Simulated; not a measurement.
# Au4Pb8, RPBE: a self-consistent calculation at fixed positions

Program: an electronic-structure code (development build), plane waves with its own PAW datasets. The cell is a slab in vacuum. It was generated, and needn't be a real material.

## Input

Lengths are in Å, energies in eV and positions fractional. Keys for the starting density, mixing and convergence are left out.

```yaml
crystal:
  lattice:
    - [5.83582, 0.0, 0.0]
    - [2.694137, -4.909972, 0.0]
    - [0.0, 0.0, 25.49242609]
  atoms:
    - { symbol: Au, position: [0.00075, 0.084084, 0.35820834] }
    - { symbol: Au, position: [0.007717, 0.588902, 0.5632794] }
    - { symbol: Au, position: [0.007757, 0.566991, 0.36254731] }
    - { symbol: Au, position: [0.009744, 0.076564, 0.5601861] }
    - { symbol: Pb, position: [0.489341, 0.582083, 0.33343237] }
    - { symbol: Pb, position: [0.487326, 0.087275, 0.52804127] }
    - { symbol: Pb, position: [0.172452, 0.754975, 0.46282388] }
    - { symbol: Pb, position: [0.173118, 0.237856, 0.65999273] }
    - { symbol: Pb, position: [0.521037, 0.04758, 0.39848037] }
    - { symbol: Pb, position: [0.505255, 0.582344, 0.59408649] }
    - { symbol: Pb, position: [0.851355, 0.413353, 0.46277089] }
    - { symbol: Pb, position: [0.837847, 0.91982, 0.66656763] }
kpoints:
  mp_grid: { grid: [4, 4, 1], shift: [0.5, 0.5, 0.0] }
magnetization:
  spin_polarized: false
scf:
  occupations: { method: gaussian, width: 0.0812 }
  lower_state_search: "off"
hamiltonian:
  pseudopotentials: { kind: paw }
  xc: rpbe
efield:
  axis: 3
  dipole_correction: true
basis:
  ecutwfc: 420
```

## Result

- Free energy: -148026.1399 eV per cell, -12335.5117 eV per atom (its zero depends on the PAW datasets)
- Energy extrapolated to zero smearing: -148026.1242 eV per cell
- Valence electrons: 188
- k-points at the start of the run: 8
- Spin: not polarised

Electrons near each atom are the smooth valence density's integral over a sphere (radii in Å: Au 1.40, Pb 1.40). The spheres may overlap, only waves up to 11 Å⁻¹ are summed, and the values aren't ionic charges.

| Atom | Electrons |
|---|---|
| Au 1 | 17.83 |
| Au 2 | 17.92 |
| Au 3 | 17.86 |
| Au 4 | 17.93 |
| Pb 5 | 11.98 |
| Pb 6 | 12.02 |
| Pb 7 | 12.03 |
| Pb 8 | 11.97 |
| Pb 9 | 12.01 |
| Pb 10 | 12.00 |
| Pb 11 | 12.02 |
| Pb 12 | 11.93 |

Long-wave Fourier components of the smooth valence density, as its integral over the cell times exp(-iG·r), in electrons:

| h k l | d, Å | Re | Im |
|---|---|---|---|
| 0 0 1 | 25.492 | -144 | -7.57 |
| 0 0 2 | 12.746 | 46.0 | 6.16 |
| 0 0 3 | 8.498 | 31.5 | 7.40 |
| 0 0 4 | 6.373 | -45.7 | -27.1 |
| 1 0 0 | 5.116 | 42.5 | -3.65 |
| 0 0 5 | 5.098 | 13.5 | 40.1 |
| 1 0 1 | 5.016 | -32.4 | 5.15 |
| 1 0 -1 | 5.016 | -32.6 | 1.42 |
| 1 1 0 | 4.916 | -0.40 | -1.88 |
| 0 1 0 | 4.910 | 1.98 | 1.02 |
| 1 1 1 | 4.827 | -5.11 | -6.40 |
| 1 1 -1 | 4.827 | 7.14 | 9.91 |
| 0 1 1 | 4.821 | 3.31 | 8.45 |
| 0 1 -1 | 4.821 | -5.81 | -10.4 |

This state isn't known to be the ground state.
